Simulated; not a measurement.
# As2Ir2Ba, HSE06: a self-consistent calculation at fixed positions

Program: an electronic-structure code (development build), plane waves with its own PAW datasets. The cell is a known structure type with other elements put in, at an estimated volume. It was generated, and needn't be a real material.

## Input

Lengths are in Å, energies in eV and positions fractional. Keys for the starting density, mixing and convergence are left out.

```yaml
crystal:
  lattice:
    - [0.0, 4.075834, 0.0]
    - [4.075834, 0.0, 0.0]
    - [2.037917, 2.037917, -6.492827]
  atoms:
    - { symbol: As, position: [0.3523, 0.3523, 0.2954] }
    - { symbol: As, position: [0.6477, 0.6477, 0.7046] }
    - { symbol: Ir, position: [0.75, 0.25, 0.5] }
    - { symbol: Ir, position: [0.25, 0.75, 0.5] }
    - { symbol: Ba, position: [0.0, 0.0, 0.0] }
kpoints:
  mp_grid: { grid: [3, 3, 2], shift: [0, 0, 0] }
magnetization:
  spin_polarized: false
scf:
  occupations: { method: methfessel_paxton, width: 0.0399 }
hamiltonian:
  pseudopotentials: { kind: paw }
  xc: hse06
basis:
  ecutwfc: 420
```

## Result

The hybrid ran on the mesh above. Its free energy and density were then corrected to a 5×5×3 mesh, by adding the change that a PBE run showed between the two meshes.

- Free energy: -39546.6232 eV per cell, -7909.3246 eV per atom (its zero depends on the PAW datasets)
- Valence electrons: 74
- k-points at the start of the run: 8
- Spin: not polarised

Electrons near each atom are the smooth valence density's integral over a sphere (radii in Å: As 1.40, Ir 1.40, Ba 1.40). The spheres may overlap, only waves up to 11 Å⁻¹ are summed, and the values aren't ionic charges.

| Atom | Electrons |
|---|---|
| As 1 | 14.55 |
| As 2 | 14.55 |
| Ir 3 | 16.23 |
| Ir 4 | 16.23 |
| Ba 5 | 7.36 |

Long-wave Fourier components of the smooth valence density, as its integral over the cell times exp(-iG·r), in electrons:

| h k l | d, Å | Re | Im |
|---|---|---|---|
| 0 0 1 | 6.493 | -30.2 | 0.00 |
| 0 1 0 | 3.889 | -8.92 | 0.00 |
| 0 1 1 | 3.889 | -8.92 | 0.00 |
| 1 0 0 | 3.889 | -8.92 | 0.00 |
| 1 0 1 | 3.889 | -8.92 | 0.00 |
| 0 0 2 | 3.246 | 7.30 | 0.00 |
| 0 1 2 | 2.967 | 21.9 | 0.00 |
| 0 1 -1 | 2.967 | 21.8 | 0.00 |
| 1 0 2 | 2.967 | 21.9 | 0.00 |
| 1 0 -1 | 2.967 | 21.8 | 0.00 |
| 1 1 1 | 2.882 | 3.56 | 0.00 |
| 1 -1 0 | 2.882 | 3.55 | 0.00 |
| 1 1 0 | 2.634 | 14.8 | 0.00 |
| 1 1 2 | 2.634 | 14.8 | 0.00 |

This state isn't known to be the ground state.
